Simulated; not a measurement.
# Sr2Sn2H2Ga, r2SCAN: a self-consistent calculation at fixed positions

Program: an electronic-structure code (development build), plane waves with its own PAW datasets. The cell is a crystal's, with a point defect. It was generated, and needn't be a real material.

## Input

Lengths are in Å, energies in eV and positions fractional. Keys for the starting density, mixing and convergence are left out.

```yaml
crystal:
  lattice:
    - [6.868475, 3.83242, 0.088476]
    - [-2.289763, 3.832889, 0.06888]
    - [0.011346, 0.098653, 5.20501]
  atoms:
    - { symbol: Sr, position: [0.985438, 0.021845, 0.984138] }
    - { symbol: Sr, position: [0.508599, 0.508433, 0.030817] }
    - { symbol: Sn, position: [0.145928, 0.470116, 0.445603] }
    - { symbol: Sn, position: [0.650681, 0.018803, 0.419591] }
    - { symbol: H, position: [0.331351, 0.948416, 0.953006] }
    - { symbol: H, position: [0.786024, 0.526507, 0.901775] }
    - { symbol: Ga, position: [0.327787, 0.003882, 0.575761] }
kpoints:
  mp_grid: { grid: [3, 4, 4], shift: [0.0, 0.5, 0.5] }
magnetization:
  spin_polarized: true
scf:
  occupations: { method: cold, width: 0.2041 }
hamiltonian:
  pseudopotentials: { kind: paw }
  xc: r2scan
total_charge: -1
basis:
  ecutwfc: 500
```

## Result

- Free energy: -23004.6936 eV per cell, -3286.3848 eV per atom (its zero depends on the PAW datasets)
- Energy extrapolated to zero smearing: -23004.6917 eV per cell
- Valence electrons: 64
- k-points at the start of the run: 24
- Spin: collinear, with every site's spin moment under 0.01 μB

Electrons near each atom are the smooth valence density's integral over a sphere (radii in Å: Sr 1.40, Sn 1.40, H 0.66, Ga 1.40). The spheres may overlap, only waves up to 11 Å⁻¹ are summed, and the values aren't ionic charges.

| Atom | Electrons |
|---|---|
| Sr 1 | 7.99 |
| Sr 2 | 8.08 |
| Sn 3 | 12.33 |
| Sn 4 | 12.30 |
| H 5 | 0.63 |
| H 6 | 0.63 |
| Ga 7 | 12.06 |

Long-wave Fourier components of the smooth valence density, as its integral over the cell times exp(-iG·r), in electrons:

| h k l | d, Å | Re | Im |
|---|---|---|---|
| 1 0 0 | 7.860 | -5.70 | -9.10 |
| 0 0 1 | 5.202 | -14.8 | -4.05 |
| 0 1 0 | 4.461 | 10.7 | -3.65 |
| 1 0 1 | 4.385 | 8.95 | 10.3 |
| 1 0 -1 | 4.292 | -1.73 | 9.30 |
| 1 -1 0 | 3.931 | -4.84 | 6.96 |
| 2 0 0 | 3.930 | -1.05 | -8.99 |
| 1 1 0 | 3.831 | -6.05 | 3.65 |
| 0 1 1 | 3.440 | -9.13 | 7.05 |
| 0 1 -1 | 3.335 | -6.98 | -1.64 |
| 2 0 1 | 3.172 | 6.82 | 7.82 |
| 1 -1 -1 | 3.160 | 11.3 | -6.82 |
| 1 1 1 | 3.142 | 32.6 | -5.27 |
| 1 -1 1 | 3.112 | 30.8 | -3.69 |

This state isn't known to be the ground state.
